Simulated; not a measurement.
# Cs2Br5ClAu2, r2SCAN: a self-consistent calculation at fixed positions

Program: an electronic-structure code (development build), plane waves with its own PAW datasets. The cell is a crystal's, with a point defect. It was generated, and needn't be a real material.

## Input

Lengths are in Å, energies in eV and positions fractional. Keys for the starting density, mixing and convergence are left out.

```yaml
crystal:
  lattice:
    - [-3.71715, 3.641657, 5.18544]
    - [3.754155, -3.595335, 5.17876]
    - [3.682109, 3.560294, -5.152224]
  atoms:
    - { symbol: Cs, position: [0.755658, 0.245995, 0.496217] }
    - { symbol: Cs, position: [0.247038, 0.73898, 0.491029] }
    - { symbol: Br, position: [0.283203, 0.276269, 0.541282] }
    - { symbol: Br, position: [0.257238, 0.737849, 0.997457] }
    - { symbol: Cl, position: [0.744506, 0.741789, 0.493742] }
    - { symbol: Br, position: [0.744055, 0.260084, 0.010992] }
    - { symbol: Au, position: [0.491285, 0.491651, 0.00026] }
    - { symbol: Br, position: [0.202161, 0.197383, 0.997468] }
    - { symbol: Br, position: [0.79227, 0.808914, 0.997701] }
    - { symbol: Au, position: [0.007713, 0.999712, 0.99984] }
kpoints:
  mp_grid: { grid: [3, 3, 4], shift: [0.0, 0.5, 0.0] }
magnetization:
  spin_polarized: true
scf:
  occupations: { method: fermi_dirac, width: 0.0674 }
hamiltonian:
  pseudopotentials: { kind: paw }
  xc: r2scan
total_charge: -1
basis:
  ecutwfc: 500
```

## Result

- Free energy: -52745.6522 eV per cell, -5274.5652 eV per atom (its zero depends on the PAW datasets)
- Energy extrapolated to zero smearing: -52745.6386 eV per cell
- Valence electrons: 99
- k-points at the start of the run: 19
- Spin: collinear, with every site's spin moment under 0.01 μB

Electrons near each atom are the smooth valence density's integral over a sphere (radii in Å: Cs 1.40, Br 1.40, Cl 1.28, Au 1.40). The spheres may overlap, only waves up to 11 Å⁻¹ are summed, and the values aren't ionic charges.

| Atom | Electrons |
|---|---|
| Cs 1 | 6.71 |
| Cs 2 | 6.71 |
| Br 3 | 6.32 |
| Br 4 | 6.27 |
| Cl 5 | 6.29 |
| Br 6 | 6.26 |
| Au 7 | 18.03 |
| Br 8 | 6.87 |
| Br 9 | 6.71 |
| Au 10 | 18.79 |

Long-wave Fourier components of the smooth valence density, as its integral over the cell times exp(-iG·r), in electrons:

| h k l | d, Å | Re | Im |
|---|---|---|---|
| 0 1 0 | 6.062 | 1.55 | -0.57 |
| 1 0 -1 | 6.021 | 1.71 | -2.05 |
| 1 0 0 | 5.939 | 1.62 | -1.21 |
| 0 1 -1 | 5.889 | 3.14 | -1.35 |
| 1 -1 0 | 5.198 | 30.9 | 0.08 |
| 1 1 -1 | 5.182 | 32.7 | 1.11 |
| 0 0 1 | 5.148 | 30.2 | 0.50 |
| 1 -1 -1 | 3.718 | 27.4 | -2.01 |
| 1 1 0 | 3.673 | 28.7 | 2.21 |
| 2 0 -1 | 3.673 | 29.2 | -1.05 |
| 0 2 -1 | 3.667 | 29.9 | 1.95 |
| 1 1 -2 | 3.631 | 28.2 | 0.54 |
| 1 -1 1 | 3.601 | 26.8 | 0.94 |
| 1 -2 0 | 3.161 | 3.13 | -0.54 |

This state isn't known to be the ground state.
